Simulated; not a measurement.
# Nb5Pd4P4, r2SCAN: a self-consistent calculation at fixed positions

Program: an electronic-structure code (development build), plane waves with its own PAW datasets. The cell is disordered. It was generated, and needn't be a real material.

## Input

Lengths are in Å, energies in eV and positions fractional. Keys for the starting density, mixing and convergence are left out.

```yaml
crystal:
  lattice:
    - [6.592466, -0.752847, 0.178633]
    - [-0.723907, 4.890024, 0.014484]
    - [0.197604, -0.497382, 6.349278]
  atoms:
    - { symbol: Nb, position: [0.688617, 0.193996, 0.320712] }
    - { symbol: Nb, position: [0.036628, 0.899052, 0.853129] }
    - { symbol: Nb, position: [0.536166, 0.05174, 0.903452] }
    - { symbol: Nb, position: [0.759245, 0.750403, 0.526442] }
    - { symbol: Nb, position: [0.261998, 0.061981, 0.253334] }
    - { symbol: Pd, position: [0.32912, 0.271014, 0.651483] }
    - { symbol: Pd, position: [0.300301, 0.755021, 0.565047] }
    - { symbol: Pd, position: [0.93938, 0.355687, 0.644383] }
    - { symbol: Pd, position: [0.652954, 0.593097, 0.914432] }
    - { symbol: P, position: [0.949438, 0.68001, 0.192269] }
    - { symbol: P, position: [0.917584, 0.303725, 0.00319] }
    - { symbol: P, position: [0.220031, 0.539013, 0.236101] }
    - { symbol: P, position: [0.269006, 0.600629, 0.909336] }
kpoints:
  mp_grid: { grid: [3, 4, 3], shift: [0.0, 0.5, 0.0] }
magnetization:
  spin_polarized: false
scf:
  occupations: { method: fermi_dirac }
  lower_state_search: "off"
hamiltonian:
  pseudopotentials: { kind: paw }
  xc: r2scan
basis:
  ecutwfc: 500
```

## Result

- Free energy: -53795.4322 eV per cell, -4138.1102 eV per atom (its zero depends on the PAW datasets)
- Energy extrapolated to zero smearing: -53795.2657 eV per cell
- Valence electrons: 157
- k-points at the start of the run: 18
- Spin: not polarised

Electrons near each atom are the smooth valence density's integral over a sphere (radii in Å: Nb 1.40, Pd 1.40, P 1.39). The spheres may overlap, only waves up to 11 Å⁻¹ are summed, and the values aren't ionic charges.

| Atom | Electrons |
|---|---|
| Nb 1 | 11.44 |
| Nb 2 | 11.75 |
| Nb 3 | 11.56 |
| Nb 4 | 11.43 |
| Nb 5 | 11.61 |
| Pd 6 | 17.76 |
| Pd 7 | 17.86 |
| Pd 8 | 17.63 |
| Pd 9 | 17.67 |
| P 10 | 5.57 |
| P 11 | 5.45 |
| P 12 | 5.42 |
| P 13 | 5.51 |

Long-wave Fourier components of the smooth valence density, as its integral over the cell times exp(-iG·r), in electrons:

| h k l | d, Å | Re | Im |
|---|---|---|---|
| 1 0 0 | 6.406 | -3.87 | -4.75 |
| 0 0 1 | 6.345 | -11.4 | 31.0 |
| 0 1 0 | 4.767 | -1.84 | -1.19 |
| 1 0 1 | 4.620 | -2.35 | 15.3 |
| 1 0 -1 | 4.404 | -7.40 | 12.2 |
| 1 -1 0 | 4.395 | -5.30 | -12.6 |
| 0 1 -1 | 3.934 | 4.43 | 15.9 |
| 1 -1 1 | 3.779 | 6.77 | -0.87 |
| 0 1 1 | 3.699 | 0.04 | -7.44 |
| 1 -1 -1 | 3.467 | 14.8 | -18.1 |
| 1 1 0 | 3.430 | -5.96 | -12.7 |
| 2 0 0 | 3.203 | -19.6 | 7.68 |
| 0 0 2 | 3.172 | 2.16 | -4.25 |
| 1 1 -1 | 3.043 | -4.71 | 3.84 |

This state isn't known to be the ground state.
